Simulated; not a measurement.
# Hg2Bi4ClS7, r2SCAN: a self-consistent calculation at fixed positions

Program: an electronic-structure code (development build), plane waves with its own PAW datasets. The cell is a crystal's, with a point defect. It was generated, and needn't be a real material.

## Input

Lengths are in Å, energies in eV and positions fractional. Keys for the starting density, mixing and convergence are left out.

```yaml
crystal:
  lattice:
    - [0.031963, 4.14892, 0.042585]
    - [7.163195, -2.018683, 0.068704]
    - [-0.60559, 1.941608, -12.168422]
  atoms:
    - { symbol: Hg, position: [0.960034, 0.981206, 0.990618] }
    - { symbol: Hg, position: [0.979637, 0.497196, 0.499411] }
    - { symbol: Bi, position: [0.232736, 0.080958, 0.624799] }
    - { symbol: Bi, position: [0.811797, 0.93751, 0.353125] }
    - { symbol: Bi, position: [0.391979, 0.557689, 0.845453] }
    - { symbol: Bi, position: [0.694203, 0.467715, 0.130754] }
    - { symbol: Cl, position: [0.689655, 0.318253, 0.931435] }
    - { symbol: S, position: [0.300005, 0.692703, 0.045634] }
    - { symbol: S, position: [0.997137, 0.847401, 0.839223] }
    - { symbol: S, position: [0.982983, 0.179893, 0.16813] }
    - { symbol: S, position: [0.568023, 0.805741, 0.576479] }
    - { symbol: S, position: [0.407725, 0.16479, 0.422033] }
    - { symbol: S, position: [0.837515, 0.361313, 0.662979] }
    - { symbol: S, position: [0.198094, 0.642884, 0.322083] }
kpoints:
  mp_grid: { grid: [5, 3, 2], shift: [0.0, 0.5, 0.5] }
magnetization:
  spin_polarized: false
scf:
  occupations: { method: cold, width: 0.0148 }
  lower_state_search: "off"
hamiltonian:
  pseudopotentials: { kind: paw }
  xc: r2scan
total_charge: 2
basis:
  ecutwfc: 500
```

## Result

- Free energy: -84743.3791 eV per cell, -6053.0985 eV per atom (its zero depends on the PAW datasets)
- Energy extrapolated to zero smearing: -84743.3791 eV per cell
- Valence electrons: 147
- k-points at the start of the run: 15
- Spin: not polarised

Electrons near each atom are the smooth valence density's integral over a sphere (radii in Å: Hg 1.40, Bi 1.40, Cl 1.28, S 1.32). The spheres may overlap, only waves up to 11 Å⁻¹ are summed, and the values aren't ionic charges.

| Atom | Electrons |
|---|---|
| Hg 1 | 18.84 |
| Hg 2 | 18.57 |
| Bi 3 | 12.54 |
| Bi 4 | 12.50 |
| Bi 5 | 12.49 |
| Bi 6 | 12.48 |
| Cl 7 | 6.20 |
| S 8 | 5.23 |
| S 9 | 5.63 |
| S 10 | 5.16 |
| S 11 | 5.09 |
| S 12 | 5.23 |
| S 13 | 5.30 |
| S 14 | 5.14 |

Long-wave Fourier components of the smooth valence density, as its integral over the cell times exp(-iG·r), in electrons:

| h k l | d, Å | Re | Im |
|---|---|---|---|
| 0 0 1 | 12.179 | 0.82 | 1.82 |
| 0 1 0 | 7.165 | -2.95 | 1.79 |
| 0 1 -1 | 6.353 | 2.34 | 5.34 |
| 0 0 2 | 6.090 | 29.8 | 2.41 |
| 0 1 1 | 6.012 | 4.83 | 2.60 |
| 0 1 -2 | 4.792 | 17.4 | -4.21 |
| 0 1 2 | 4.502 | -13.3 | 3.48 |
| 0 0 3 | 4.060 | 1.54 | 5.21 |
| 1 0 0 | 3.971 | 24.2 | 8.36 |
| 1 0 1 | 3.923 | 11.0 | 1.90 |
| 1 -1 0 | 3.919 | 9.48 | -1.74 |
| 1 -1 1 | 3.916 | 26.9 | 5.09 |
| 1 0 -1 | 3.642 | -19.5 | 11.6 |
| 0 1 -3 | 3.632 | 46.2 | -5.74 |

This state isn't known to be the ground state.
